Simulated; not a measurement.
# LuPd3B, r2SCAN: a self-consistent calculation at fixed positions

Program: an electronic-structure code (development build), plane waves with its own PAW datasets. The cell is a known structure type with other elements put in, at an estimated volume. It was generated, and needn't be a real material.

## Input

Lengths are in Å, energies in eV and positions fractional. Keys for the starting density, mixing and convergence are left out.

```yaml
crystal:
  lattice:
    - [4.078296, 0.0, 0.0]
    - [0.0, 4.078296, 0.0]
    - [0.0, 0.0, 4.078296]
  atoms:
    - { symbol: Lu, position: [0.0, 0.0, 0.0] }
    - { symbol: Pd, position: [0.0, 0.5, 0.5] }
    - { symbol: Pd, position: [0.5, 0.0, 0.5] }
    - { symbol: Pd, position: [0.5, 0.5, 0.0] }
    - { symbol: B, position: [0.5, 0.5, 0.5] }
kpoints:
  mp_grid: { grid: [5, 5, 5], shift: [0.0, 0.0, 0.0] }
magnetization:
  spin_polarized: false
scf:
  occupations: { method: fermi_dirac }
  lower_state_search: "off"
hamiltonian:
  pseudopotentials: { kind: paw }
  xc: r2scan
basis:
  ecutwfc: 500
```

## Result

- Free energy: -35859.9930 eV per cell, -7171.9986 eV per atom (its zero depends on the PAW datasets)
- Energy extrapolated to zero smearing: -35859.9488 eV per cell
- Valence electrons: 82
- k-points at the start of the run: 10
- Spin: not polarised

Electrons near each atom are the smooth valence density's integral over a sphere (radii in Å: Lu 1.40, Pd 1.40, B 1.15). The spheres may overlap, only waves up to 11 Å⁻¹ are summed, and the values aren't ionic charges.

| Atom | Electrons |
|---|---|
| Lu 1 | 22.99 |
| Pd 2 | 17.82 |
| Pd 3 | 17.82 |
| Pd 4 | 17.82 |
| B 5 | 3.62 |

Long-wave Fourier components of the smooth valence density, as its integral over the cell times exp(-iG·r), in electrons:

| h k l | d, Å | Re | Im |
|---|---|---|---|
| 0 0 1 | 4.078 | 3.85 | 0.00 |
| 0 1 0 | 4.078 | 3.85 | 0.00 |
| 1 0 0 | 4.078 | 3.85 | 0.00 |
| 0 1 1 | 2.884 | 6.72 | 0.00 |
| 0 1 -1 | 2.884 | 6.72 | 0.00 |
| 1 0 1 | 2.884 | 6.72 | 0.00 |
| 1 0 -1 | 2.884 | 6.72 | 0.00 |
| 1 1 0 | 2.884 | 6.72 | 0.00 |
| 1 -1 0 | 2.884 | 6.72 | 0.00 |
| 1 1 1 | 2.355 | 41.3 | 0.00 |
| 1 1 -1 | 2.355 | 41.3 | 0.00 |
| 1 -1 1 | 2.355 | 41.3 | 0.00 |
| 1 -1 -1 | 2.355 | 41.3 | 0.00 |
| 0 0 2 | 2.039 | 36.1 | 0.00 |

This state isn't known to be the ground state.
